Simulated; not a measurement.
# Rb3I3O9, a composed functional: a self-consistent calculation at fixed positions

Program: an electronic-structure code (development build), plane waves with its own PAW datasets. The cell is a slab in vacuum. It was generated, and needn't be a real material.

## Input

Lengths are in Å, energies in eV and positions fractional. Keys for the starting density, mixing and convergence are left out.

```yaml
crystal:
  lattice:
    - [4.435171, 0.0, 0.0]
    - [0.00841, -4.37183, 0.0]
    - [0.0, 0.0, 27.91980205]
  atoms:
    - { symbol: Rb, position: [0.00179, 0.001218, 0.38409233] }
    - { symbol: Rb, position: [0.977379, 0.992989, 0.53807094] }
    - { symbol: Rb, position: [0.015386, 0.999463, 0.69555658] }
    - { symbol: I, position: [0.498815, 0.491817, 0.30444342] }
    - { symbol: I, position: [0.499053, 0.503131, 0.45930237] }
    - { symbol: I, position: [0.495688, 0.489067, 0.6169754] }
    - { symbol: O, position: [0.500765, 0.995255, 0.30625053] }
    - { symbol: O, position: [0.504284, 0.007137, 0.46195185] }
    - { symbol: O, position: [0.492018, 0.005732, 0.61542234] }
    - { symbol: O, position: [0.00333, 0.5021, 0.30732923] }
    - { symbol: O, position: [0.009239, 0.488051, 0.46031102] }
    - { symbol: O, position: [0.987026, 0.502108, 0.61765317] }
    - { symbol: O, position: [0.503114, 0.494301, 0.38343059] }
    - { symbol: O, position: [0.495902, 0.510862, 0.54073477] }
    - { symbol: O, position: [0.507803, 0.512677, 0.69452093] }
kpoints:
  mp_grid: { grid: [4, 4, 1], shift: [0.0, 0.5, 0.0] }
magnetization:
  spin_polarized: false
scf:
  occupations: { method: fermi_dirac, width: 0.0799 }
  lower_state_search: "off"
hamiltonian:
  pseudopotentials: { kind: paw }
  xc:
    exchange: { pbe: { weight: 1.0, kappa: 0.722, mu: 0.1604 } }
    correlation: lda
efield:
  axis: 3
  dipole_correction: true
basis:
  ecutwfc: 420
```

## Result

- Free energy: -37492.7563 eV per cell, -2499.5171 eV per atom (its zero depends on the PAW datasets)
- Energy extrapolated to zero smearing: -37492.7256 eV per cell
- Valence electrons: 132
- k-points at the start of the run: 8
- Spin: not polarised

Electrons near each atom are the smooth valence density's integral over a sphere (radii in Å: Rb 1.40, I 1.40, O 0.95). The spheres may overlap, only waves up to 11 Å⁻¹ are summed, and the values aren't ionic charges.

| Atom | Electrons |
|---|---|
| Rb 1 | 7.49 |
| Rb 2 | 7.49 |
| Rb 3 | 7.46 |
| I 4 | 14.79 |
| I 5 | 14.86 |
| I 6 | 14.89 |
| O 7 | 5.52 |
| O 8 | 5.56 |
| O 9 | 5.57 |
| O 10 | 5.51 |
| O 11 | 5.55 |
| O 12 | 5.55 |
| O 13 | 5.56 |
| O 14 | 5.55 |
| O 15 | 5.45 |

Long-wave Fourier components of the smooth valence density, as its integral over the cell times exp(-iG·r), in electrons:

| h k l | d, Å | Re | Im |
|---|---|---|---|
| 0 0 1 | 27.920 | -89.7 | -7.24 |
| 0 0 2 | 13.960 | 9.23 | 1.88 |
| 0 0 3 | 9.307 | 29.8 | 8.12 |
| 0 0 4 | 6.980 | -10.1 | -4.19 |
| 0 0 5 | 5.584 | -16.6 | -16.2 |
| 0 0 6 | 4.653 | 9.03 | 33.8 |
| 1 0 0 | 4.435 | -35.7 | -0.15 |
| 1 0 1 | 4.380 | 24.2 | 6.47 |
| 1 0 -1 | 4.380 | 24.1 | -6.86 |
| 0 1 0 | 4.372 | -35.4 | -0.94 |
| 0 1 1 | 4.319 | 23.4 | 7.32 |
| 0 1 -1 | 4.319 | 24.5 | -6.00 |
| 1 0 2 | 4.227 | -2.17 | -0.42 |
| 1 0 -2 | 4.227 | -2.48 | 1.95 |

This state isn't known to be the ground state.
